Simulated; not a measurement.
# Cs2YCl5Hg, r2SCAN: a self-consistent calculation at fixed positions

Program: an electronic-structure code (development build), plane waves with its own PAW datasets. The cell is a crystal's, with a point defect. It was generated, and needn't be a real material.

## Input

Lengths are in Å, energies in eV and positions fractional. Keys for the starting density, mixing and convergence are left out.

```yaml
crystal:
  lattice:
    - [-0.020057, 5.520315, 5.476372]
    - [5.537809, -0.035716, 5.492031]
    - [5.492324, 5.490489, 0.00977]
  atoms:
    - { symbol: Cs, position: [0.26626, 0.257832, 0.227967] }
    - { symbol: Cs, position: [0.744905, 0.759172, 0.746699] }
    - { symbol: "Y", position: [0.029397, 0.011469, 0.981388] }
    - { symbol: Cl, position: [0.223401, 0.73886, 0.248293] }
    - { symbol: Cl, position: [0.247068, 0.758156, 0.753171] }
    - { symbol: Cl, position: [0.754606, 0.24868, 0.751223] }
    - { symbol: Cl, position: [0.259185, 0.248876, 0.758686] }
    - { symbol: Cl, position: [0.771107, 0.76902, 0.234889] }
    - { symbol: Hg, position: [0.529144, 0.50313, 0.492404] }
kpoints:
  mp_grid: { grid: [3, 3, 3], shift: [0.0, 0.5, 0.5] }
magnetization:
  spin_polarized: false
scf:
  occupations: { method: fermi_dirac, width: 0.1265 }
  lower_state_search: "off"
hamiltonian:
  pseudopotentials: { kind: paw }
  xc: r2scan
basis:
  ecutwfc: 500
```

## Result

- Free energy: -34494.1435 eV per cell, -3832.6826 eV per atom (its zero depends on the PAW datasets)
- Energy extrapolated to zero smearing: -34494.1409 eV per cell
- Valence electrons: 84
- k-points at the start of the run: 14
- Spin: not polarised

Electrons near each atom are the smooth valence density's integral over a sphere (radii in Å: Cs 1.40, Y 1.40, Cl 1.28, Hg 1.40). The spheres may overlap, only waves up to 11 Å⁻¹ are summed, and the values aren't ionic charges.

| Atom | Electrons |
|---|---|
| Cs 1 | 6.66 |
| Cs 2 | 6.66 |
| Y 3 | 8.75 |
| Cl 4 | 6.24 |
| Cl 5 | 6.23 |
| Cl 6 | 6.23 |
| Cl 7 | 6.25 |
| Cl 8 | 6.23 |
| Hg 9 | 18.61 |

Long-wave Fourier components of the smooth valence density, as its integral over the cell times exp(-iG·r), in electrons:

| h k l | d, Å | Re | Im |
|---|---|---|---|
| 0 1 0 | 6.398 | -8.43 | 5.92 |
| 1 0 0 | 6.374 | -8.16 | -4.41 |
| 1 1 1 | 6.344 | -6.67 | 7.90 |
| 0 0 1 | 6.329 | -7.28 | 6.33 |
| 0 1 1 | 5.525 | 30.8 | 1.24 |
| 1 0 1 | 5.523 | 18.8 | -5.10 |
| 1 1 0 | 5.479 | 18.4 | -1.62 |
| 1 -1 0 | 3.929 | 25.8 | -4.25 |
| 1 2 1 | 3.899 | 25.5 | -0.66 |
| 0 1 -1 | 3.892 | 16.2 | -3.25 |
| 2 1 1 | 3.888 | 15.8 | -7.10 |
| 1 1 2 | 3.883 | 25.8 | -2.59 |
| 1 0 -1 | 3.881 | 25.0 | -5.13 |
| 0 2 1 | 3.344 | -8.77 | -4.50 |

This state isn't known to be the ground state.
